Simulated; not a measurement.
# La2Ge2K2S8, r2SCAN: a self-consistent calculation at fixed positions

Program: an electronic-structure code (development build), plane waves with its own PAW datasets. The cell is a known structure type with other elements put in, then strained and with its atoms displaced. It was generated, and needn't be a real material.

## Input

Lengths are in Å, energies in eV and positions fractional. Keys for the starting density, mixing and convergence are left out.

```yaml
crystal:
  lattice:
    - [6.479374, -0.079919, 0.13929]
    - [-0.081625, 6.651177, -0.14413]
    - [-2.442266, -0.145274, 7.998941]
  atoms:
    - { symbol: La, position: [0.305343, 0.951407, 0.994544] }
    - { symbol: La, position: [0.7667, 0.465522, 0.052579] }
    - { symbol: Ge, position: [0.691302, 0.983704, 0.822035] }
    - { symbol: Ge, position: [0.261919, 0.50898, 0.149438] }
    - { symbol: K, position: [0.245292, 0.968784, 0.451397] }
    - { symbol: K, position: [0.771037, 0.488059, 0.567111] }
    - { symbol: S, position: [0.483914, 0.241996, 0.784595] }
    - { symbol: S, position: [0.544747, 0.737648, 0.228094] }
    - { symbol: S, position: [0.499559, 0.240096, 0.215397] }
    - { symbol: S, position: [0.525069, 0.750939, 0.799556] }
    - { symbol: S, position: [0.937484, 0.994054, 0.682928] }
    - { symbol: S, position: [0.074037, 0.499764, 0.319525] }
    - { symbol: S, position: [0.078285, 0.567528, 0.923495] }
    - { symbol: S, position: [0.923271, 0.064265, 0.048675] }
kpoints:
  mp_grid: { grid: [3, 3, 3], shift: [0.5, 0.0, 0.5] }
magnetization:
  spin_polarized: false
scf:
  occupations: { method: fermi_dirac, width: 0.0345 }
  lower_state_search: "off"
hamiltonian:
  pseudopotentials: { kind: paw }
  xc: r2scan
basis:
  ecutwfc: 500
```

## Result

- Free energy: -31483.1335 eV per cell, -2248.7952 eV per atom (its zero depends on the PAW datasets)
- Energy extrapolated to zero smearing: -31483.1335 eV per cell
- Valence electrons: 116
- k-points at the start of the run: 14
- Spin: not polarised

Electrons near each atom are the smooth valence density's integral over a sphere (radii in Å: La 1.40, Ge 1.40, K 1.40, S 1.32). The spheres may overlap, only waves up to 11 Å⁻¹ are summed, and the values aren't ionic charges.

| Atom | Electrons |
|---|---|
| La 1 | 8.34 |
| La 2 | 8.36 |
| Ge 3 | 14.23 |
| Ge 4 | 13.71 |
| K 5 | 7.82 |
| K 6 | 7.81 |
| S 7 | 5.47 |
| S 8 | 5.46 |
| S 9 | 5.43 |
| S 10 | 5.92 |
| S 11 | 5.38 |
| S 12 | 5.57 |
| S 13 | 5.72 |
| S 14 | 5.59 |

Long-wave Fourier components of the smooth valence density, as its integral over the cell times exp(-iG·r), in electrons:

| h k l | d, Å | Re | Im |
|---|---|---|---|
| 0 0 1 | 8.044 | 26.5 | 0.15 |
| 0 1 0 | 6.645 | 0.06 | 3.82 |
| 1 0 0 | 6.235 | -7.92 | 0.97 |
| 1 0 -1 | 5.742 | 17.9 | 1.01 |
| 0 1 -1 | 5.234 | 0.58 | -22.9 |
| 0 1 1 | 5.018 | -3.21 | 24.0 |
| 1 -1 0 | 4.630 | -10.8 | 4.46 |
| 1 1 0 | 4.468 | -2.79 | 2.82 |
| 1 0 1 | 4.384 | -26.5 | -3.40 |
| 1 -1 -1 | 4.350 | -5.01 | 13.0 |
| 1 1 -1 | 4.340 | 1.72 | 14.4 |
| 0 0 2 | 4.022 | -3.83 | -4.02 |
| 1 0 -2 | 3.897 | 16.7 | -1.63 |
| 1 -1 1 | 3.744 | -5.47 | 15.0 |

This state isn't known to be the ground state.
